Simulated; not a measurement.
# Zr2AsGaPd2, a composed functional: a self-consistent calculation at fixed positions

Program: an electronic-structure code (development build), plane waves with its own PAW datasets. The cell is a crystal's, with a point defect. It was generated, and needn't be a real material.

## Input

Lengths are in Å, energies in eV and positions fractional. Keys for the starting density, mixing and convergence are left out.

```yaml
crystal:
  lattice:
    - [-3.131664, 0.029936, 3.140376]
    - [3.111308, 0.079247, 3.12002]
    - [0.049311, 6.208514, 0.109183]
  atoms:
    - { symbol: Zr, position: [0.985507, 0.969281, 0.016811] }
    - { symbol: Zr, position: [0.524989, 0.478063, 0.524155] }
    - { symbol: As, position: [0.047209, 0.548649, 0.289945] }
    - { symbol: Ga, position: [0.532909, 0.961036, 0.717623] }
    - { symbol: Pd, position: [0.054764, 0.998105, 0.499866] }
    - { symbol: Pd, position: [0.472041, 0.529544, 0.021854] }
kpoints:
  mp_grid: { grid: [4, 4, 3], shift: [0.5, 0.0, 0.5] }
magnetization:
  spin_polarized: false
scf:
  occupations: { method: fermi_dirac, width: 0.0101 }
  lower_state_search: "off"
hamiltonian:
  pseudopotentials: { kind: paw }
  xc:
    exchange: { pbe: { weight: 1.0, kappa: 1.138, mu: 0.2115 } }
    correlation: lda
basis:
  ecutwfc: 420
```

## Result

- Free energy: -31211.1154 eV per cell, -5201.8526 eV per atom (its zero depends on the PAW datasets)
- Energy extrapolated to zero smearing: -31211.1148 eV per cell
- Valence electrons: 88
- k-points at the start of the run: 24
- Spin: not polarised

Electrons near each atom are the smooth valence density's integral over a sphere (radii in Å: Zr 1.40, As 1.40, Ga 1.40, Pd 1.40). The spheres may overlap, only waves up to 11 Å⁻¹ are summed, and the values aren't ionic charges.

| Atom | Electrons |
|---|---|
| Zr 1 | 9.95 |
| Zr 2 | 10.15 |
| As 3 | 14.60 |
| Ga 4 | 12.53 |
| Pd 5 | 17.48 |
| Pd 6 | 17.36 |

Long-wave Fourier components of the smooth valence density, as its integral over the cell times exp(-iG·r), in electrons:

| h k l | d, Å | Re | Im |
|---|---|---|---|
| 0 0 1 | 6.205 | -5.87 | -3.23 |
| 1 0 0 | 4.435 | 0.45 | -6.81 |
| 0 1 0 | 4.404 | -1.03 | 9.69 |
| 0 1 1 | 3.654 | -10.0 | 23.3 |
| 1 0 1 | 3.631 | -17.8 | -18.0 |
| 1 0 -1 | 3.585 | -6.46 | 22.2 |
| 0 1 -1 | 3.532 | -13.1 | -16.4 |
| 1 1 0 | 3.129 | 17.7 | 3.15 |
| 1 -1 0 | 3.121 | 15.8 | 1.58 |
| 0 0 2 | 3.103 | 17.7 | -5.05 |
| 1 1 1 | 2.834 | 9.89 | 1.78 |
| 1 -1 -1 | 2.806 | 7.29 | 7.54 |
| 1 -1 1 | 2.771 | 0.86 | 8.28 |
| 1 1 -1 | 2.755 | -1.74 | 5.86 |

This state isn't known to be the ground state.
